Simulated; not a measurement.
# Tb2O2, a composed functional +U: a self-consistent calculation at fixed positions

Program: an electronic-structure code (development build), plane waves with its own PAW datasets. The cell is a known structure type with other elements put in, at an estimated volume. It was generated, and needn't be a real material.

## Input

Lengths are in Å, energies in eV and positions fractional. Keys for the starting density, mixing and convergence are left out.

```yaml
crystal:
  lattice:
    - [3.818729, 0.0, 0.0]
    - [0.0, 3.818729, 0.0]
    - [0.0, 0.0, 4.866452]
  atoms:
    - { symbol: Tb, position: [0.5, 0.0, 0.2369] }
    - { symbol: Tb, position: [0.0, 0.5, 0.7631] }
    - { symbol: O, position: [0.0, 0.0, 0.0] }
    - { symbol: O, position: [0.5, 0.5, 0.0] }
kpoints:
  mp_grid: { grid: [5, 5, 4], shift: [0.0, 0.0, 0.5] }
magnetization:
  spin_polarized: false
scf:
  occupations: { method: fermi_dirac, width: 0.0477 }
hamiltonian:
  pseudopotentials: { kind: paw }
  xc: { exchange: { slater: 0.33, rpw86: 0.67 }, correlation: lyp }
  hubbard:
    projectors: all-electron-ortho-atomic
    sites: [{ species: Tb, l: f, u: 7.0, j: 0.76 }]
basis:
  ecutwfc: 420
```

## Result

- Free energy: -20894.6956 eV per cell, -5223.6739 eV per atom (its zero depends on the PAW datasets)
- Energy extrapolated to zero smearing: -20894.6865 eV per cell
- Valence electrons: 50
- k-points at the start of the run: 50 (the crystal's symmetry wasn't imposed)
- Spin: not polarised

Electrons near each atom are the smooth valence density's integral over a sphere (radii in Å: Tb 1.40, O 0.95). The spheres may overlap, only waves up to 11 Å⁻¹ are summed, and the values aren't ionic charges.

| Atom | Electrons |
|---|---|
| Tb 1 | 16.93 |
| Tb 2 | 16.93 |
| O 3 | 5.77 |
| O 4 | 5.77 |

Eigenvalues of the Hubbard occupation matrices (for one spin):

- Tb 1 4f: 0.01 0.02 0.03 1.00 1.00 1.00 1.00
- Tb 2 4f: 0.01 0.02 0.03 1.00 1.00 1.00 1.00

Long-wave Fourier components of the smooth valence density, as its integral over the cell times exp(-iG·r), in electrons:

| h k l | d, Å | Re | Im |
|---|---|---|---|
| 0 0 1 | 4.867 | 13.4 | 0.00 |
| 0 1 1 | 3.004 | 0.01 | -23.0 |
| 0 1 -1 | 3.004 | -0.01 | 23.0 |
| 1 0 1 | 3.004 | -0.01 | 23.0 |
| 1 0 -1 | 3.004 | 0.01 | -23.0 |
| 1 1 0 | 2.700 | -12.6 | -0.01 |
| 1 -1 0 | 2.700 | -12.6 | 0.00 |
| 0 0 2 | 2.433 | -11.1 | 0.00 |
| 1 1 1 | 2.361 | 5.96 | -0.01 |
| 1 1 -1 | 2.361 | 5.96 | 0.00 |
| 1 -1 1 | 2.361 | 5.97 | 0.00 |
| 1 -1 -1 | 2.361 | 5.95 | 0.00 |
| 0 1 2 | 2.052 | -0.01 | -2.52 |
| 0 1 -2 | 2.052 | 0.01 | 2.52 |

This state isn't known to be the ground state.
